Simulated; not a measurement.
# ZrS2Na, B3LYP: a self-consistent calculation at fixed positions

Program: an electronic-structure code (development build), plane waves with its own PAW datasets. The cell is a known structure type with other elements put in, at an estimated volume. It was generated, and needn't be a real material.

## Input

Lengths are in Å, energies in eV and positions fractional. Keys for the starting density, mixing and convergence are left out.

```yaml
crystal:
  lattice:
    - [1.894025, 3.280547, 0.0]
    - [-1.894025, 3.280547, 0.0]
    - [0.0, -2.187028, 6.400891]
  atoms:
    - { symbol: Zr, position: [0.0, 0.0, 0.0] }
    - { symbol: S, position: [0.25716, 0.25716, 0.77148] }
    - { symbol: S, position: [0.74284, 0.74284, 0.22852] }
    - { symbol: Na, position: [0.5, 0.5, 0.5] }
kpoints:
  mp_grid: { grid: [3, 3, 2], shift: [0, 0, 0] }
magnetization:
  spin_polarized: false
scf:
  occupations: { method: fermi_dirac }
hamiltonian:
  pseudopotentials: { kind: paw }
  xc: b3lyp
basis:
  ecutwfc: 420
```

## Result

The hybrid ran on the mesh above. Its free energy and density were then corrected to a 6×6×3 mesh, by adding the change that a BLYP run showed between the two meshes.

- Free energy: -7505.2795 eV per cell, -1876.3199 eV per atom (its zero depends on the PAW datasets)
- Valence electrons: 33
- k-points at the start of the run: 8
- Spin: not polarised

Electrons near each atom are the smooth valence density's integral over a sphere (radii in Å: Zr 1.40, S 1.32, Na 1.40). The spheres may overlap, only waves up to 11 Å⁻¹ are summed, and the values aren't ionic charges.

| Atom | Electrons |
|---|---|
| Zr 1 | 9.93 |
| S 2 | 5.51 |
| S 3 | 5.51 |
| Na 4 | 8.34 |

Long-wave Fourier components of the smooth valence density, as its integral over the cell times exp(-iG·r), in electrons:

| h k l | d, Å | Re | Im |
|---|---|---|---|
| 0 0 1 | 6.401 | 3.07 | 0.00 |
| 1 0 0 | 3.234 | -0.77 | 0.00 |
| 1 1 -1 | 3.234 | -0.77 | 0.00 |
| 0 1 0 | 3.234 | -0.77 | 0.00 |
| 0 0 2 | 3.200 | 7.31 | 0.00 |
| 0 1 -1 | 3.104 | 7.14 | 0.00 |
| 1 0 -1 | 3.104 | 7.14 | 0.00 |
| 1 1 0 | 3.104 | 7.12 | 0.00 |
| 1 1 -2 | 2.708 | 15.9 | 0.00 |
| 0 1 1 | 2.708 | 15.9 | 0.00 |
| 1 0 1 | 2.708 | 15.9 | 0.00 |
| 1 0 -2 | 2.494 | -2.34 | 0.00 |
| 1 1 1 | 2.494 | -2.37 | 0.00 |
| 0 1 -2 | 2.494 | -2.34 | 0.00 |

This state isn't known to be the ground state.
